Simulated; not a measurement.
# Cu, r2SCAN: a self-consistent calculation at fixed positions

Program: an electronic-structure code (development build), plane waves with its own PAW datasets. The system is an isolated atom, molecule or cluster in a periodic box.

## Input

Lengths are in Å, energies in eV and positions fractional. Keys for the starting density, mixing and convergence are left out.

```yaml
crystal:
  lattice:
    - [7.474307, 0.0, 0.0]
    - [0.0, 7.474307, 0.0]
    - [0.0, 0.0, 7.474307]
  atoms:
    - { symbol: Cu, position: [0.5, 0.5, 0.5], spin: 1.0 }
kpoints:
  mp_grid: { grid: [1, 1, 1], shift: [0.0, 0.0, 0.0] }
magnetization:
  spin_polarized: true
scf:
  occupations: { method: fermi_dirac }
hamiltonian:
  pseudopotentials: { kind: paw }
  xc: r2scan
basis:
  ecutwfc: 500
```

## Result

- Free energy: -6627.3867 eV per cell, -6627.3867 eV per atom (its zero depends on the PAW datasets)
- Energy extrapolated to zero smearing: -6627.3846 eV per cell
- Valence electrons: 19
- k-points at the start of the run: 1
- Spin: collinear
- Total spin moment of the cell: about 1.0 μB

Electrons near each atom are the smooth valence density's integral over a sphere (radii in Å: Cu 1.40). The spheres may overlap, only waves up to 11 Å⁻¹ are summed, and the values aren't ionic charges. The spin moments are the program's own, from other spheres that don't overlap.

| Atom | Electrons | Spin moment, μB |
|---|---|---|
| Cu 1 | 17.92 | 0.98 |

Long-wave Fourier components of the smooth valence density, as its integral over the cell times exp(-iG·r), in electrons:

| h k l | d, Å | Re | Im |
|---|---|---|---|
| 0 0 1 | 7.474 | -18.0 | 0.00 |
| 0 1 0 | 7.474 | -18.0 | 0.00 |
| 1 0 0 | 7.474 | -18.0 | 0.00 |
| 0 1 1 | 5.285 | 17.2 | 0.00 |
| 0 1 -1 | 5.285 | 17.2 | 0.00 |
| 1 0 1 | 5.285 | 17.2 | 0.00 |
| 1 0 -1 | 5.285 | 17.2 | 0.00 |
| 1 1 0 | 5.285 | 17.2 | 0.00 |
| 1 -1 0 | 5.285 | 17.2 | 0.00 |
| 1 1 1 | 4.315 | -16.5 | 0.00 |
| 1 1 -1 | 4.315 | -16.5 | 0.00 |
| 1 -1 1 | 4.315 | -16.5 | 0.00 |
| 1 -1 -1 | 4.315 | -16.5 | 0.00 |
| 0 0 2 | 3.737 | 15.9 | 0.00 |

This state isn't known to be the ground state.
